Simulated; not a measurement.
# Ba4Ge2Ga2S2, PBE: a self-consistent calculation at fixed positions

Program: an electronic-structure code (development build), plane waves with its own PAW datasets. The cell is a known structure type with other elements put in, at an estimated volume. It was generated, and needn't be a real material.

## Input

Lengths are in Å, energies in eV and positions fractional. Keys for the starting density, mixing and convergence are left out.

```yaml
crystal:
  lattice:
    - [7.492208, 0.0, 0.0]
    - [0.0, 4.351248, 0.0]
    - [-3.113416, 0.0, 9.109115]
  atoms:
    - { symbol: Ba, position: [0.7962, 0.25, 0.0384] }
    - { symbol: Ba, position: [0.2038, 0.75, 0.9616] }
    - { symbol: Ba, position: [0.8108, 0.25, 0.6173] }
    - { symbol: Ba, position: [0.1892, 0.75, 0.3827] }
    - { symbol: Ge, position: [0.3403, 0.25, 0.7034] }
    - { symbol: Ge, position: [0.6597, 0.75, 0.2966] }
    - { symbol: Ga, position: [0.4609, 0.25, 0.2464] }
    - { symbol: Ga, position: [0.5391, 0.75, 0.7536] }
    - { symbol: S, position: [0.185, 0.25, 0.174] }
    - { symbol: S, position: [0.815, 0.75, 0.826] }
kpoints:
  mp_grid: { grid: [3, 4, 2], shift: [0.5, 0.0, 0.0] }
magnetization:
  spin_polarized: false
scf:
  occupations: { method: fermi_dirac }
  lower_state_search: "off"
hamiltonian:
  pseudopotentials: { kind: paw }
  xc: pbe
basis:
  ecutwfc: 420
```

## Result

- Free energy: -41765.0203 eV per cell, -4176.5020 eV per atom (its zero depends on the PAW datasets)
- Energy extrapolated to zero smearing: -41764.9506 eV per cell
- Valence electrons: 106
- k-points at the start of the run: 12
- Spin: not polarised

Electrons near each atom are the smooth valence density's integral over a sphere (radii in Å: Ba 1.40, Ge 1.40, Ga 1.40, S 1.32). The spheres may overlap, only waves up to 11 Å⁻¹ are summed, and the values aren't ionic charges.

| Atom | Electrons |
|---|---|
| Ba 1 | 7.47 |
| Ba 2 | 7.47 |
| Ba 3 | 7.40 |
| Ba 4 | 7.40 |
| Ge 5 | 12.82 |
| Ge 6 | 12.82 |
| Ga 7 | 12.55 |
| Ga 8 | 12.55 |
| S 9 | 5.80 |
| S 10 | 5.80 |

Long-wave Fourier components of the smooth valence density, as its integral over the cell times exp(-iG·r), in electrons:

| h k l | d, Å | Re | Im |
|---|---|---|---|
| 0 0 1 | 9.109 | 1.94 | 0.00 |
| 1 0 0 | 7.090 | -22.8 | 0.00 |
| 1 0 -1 | 6.753 | 4.88 | 0.00 |
| 1 0 1 | 4.882 | 6.81 | 0.00 |
| 1 0 -2 | 4.561 | 34.3 | 0.00 |
| 0 0 2 | 4.555 | -34.4 | 0.00 |
| 0 1 1 | 3.926 | -1.57 | 0.00 |
| 0 1 -1 | 3.926 | 1.57 | 0.00 |
| 2 0 -1 | 3.737 | 15.5 | 0.00 |
| 1 1 0 | 3.708 | -11.9 | 0.00 |
| 1 -1 0 | 3.708 | 11.9 | 0.00 |
| 1 1 -1 | 3.658 | -3.02 | 0.00 |
| 1 -1 -1 | 3.658 | 3.02 | 0.00 |
| 2 0 0 | 3.545 | -10.1 | 0.00 |

This state isn't known to be the ground state.
